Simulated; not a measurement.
# Li3Ca3Si3, PBE: a self-consistent calculation at fixed positions

Program: an electronic-structure code (development build), plane waves with its own PAW datasets. The cell is a known structure type with other elements put in, at an estimated volume. It was generated, and needn't be a real material.

## Input

Lengths are in Å, energies in eV and positions fractional. Keys for the starting density, mixing and convergence are left out.

```yaml
crystal:
  lattice:
    - [3.497812, 6.058388, 0.0]
    - [-3.497812, 6.058388, 0.0]
    - [0.0, 0.0, 3.842999]
  atoms:
    - { symbol: Li, position: [0.248, 0.752, 0.0] }
    - { symbol: Li, position: [0.752, 0.0, 0.0] }
    - { symbol: Li, position: [0.0, 0.248, 0.0] }
    - { symbol: Ca, position: [0.58, 0.42, 0.5] }
    - { symbol: Ca, position: [0.42, 0.0, 0.5] }
    - { symbol: Ca, position: [0.0, 0.58, 0.5] }
    - { symbol: Si, position: [0.0, 0.0, 0.5] }
    - { symbol: Si, position: [0.3333, 0.3334, 0.0] }
    - { symbol: Si, position: [0.6667, 0.6666, 0.0] }
kpoints:
  mp_grid: { grid: [3, 3, 5], shift: [0.0, 0.0, 0.5] }
magnetization:
  spin_polarized: false
scf:
  occupations: { method: fermi_dirac }
  lower_state_search: "off"
hamiltonian:
  pseudopotentials: { kind: paw }
  xc: pbe
basis:
  ecutwfc: 420
```

## Result

- Free energy: -7973.7333 eV per cell, -885.9704 eV per atom (its zero depends on the PAW datasets)
- Energy extrapolated to zero smearing: -7973.6336 eV per cell
- Valence electrons: 51
- k-points at the start of the run: 12
- Spin: not polarised

Electrons near each atom are the smooth valence density's integral over a sphere (radii in Å: Li 1.40, Ca 1.40, Si 1.40). The spheres may overlap, only waves up to 11 Å⁻¹ are summed, and the values aren't ionic charges.

| Atom | Electrons |
|---|---|
| Li 1 | 2.95 |
| Li 2 | 2.95 |
| Li 3 | 2.95 |
| Ca 4 | 8.64 |
| Ca 5 | 8.64 |
| Ca 6 | 8.64 |
| Si 7 | 3.20 |
| Si 8 | 3.34 |
| Si 9 | 3.34 |

Long-wave Fourier components of the smooth valence density, as the integral over the cell of the density times exp(-iG·r), in electrons:

| h k l | d, Å | Re | Im |
|---|---|---|---|
| 0 1 0 | 6.058 | -3.69 | 0.00 |
| 1 0 0 | 6.058 | -3.69 | 0.00 |
| 1 1 0 | 6.058 | -3.69 | 0.00 |
| 0 0 1 | 3.843 | -11.8 | 0.00 |
| 1 -1 0 | 3.498 | -4.86 | -7.41 |
| 1 2 0 | 3.498 | -4.86 | -7.41 |
| 2 1 0 | 3.498 | -4.86 | 7.41 |
| 0 1 1 | 3.245 | 3.73 | 0.00 |
| 0 1 -1 | 3.245 | 3.73 | 0.00 |
| 1 0 1 | 3.245 | 3.73 | 0.00 |
| 1 0 -1 | 3.245 | 3.73 | 0.00 |
| 1 1 1 | 3.245 | 3.73 | 0.00 |
| 1 1 -1 | 3.245 | 3.73 | 0.00 |
| 0 2 0 | 3.029 | 9.82 | 0.00 |

This state isn't known to be the ground state.
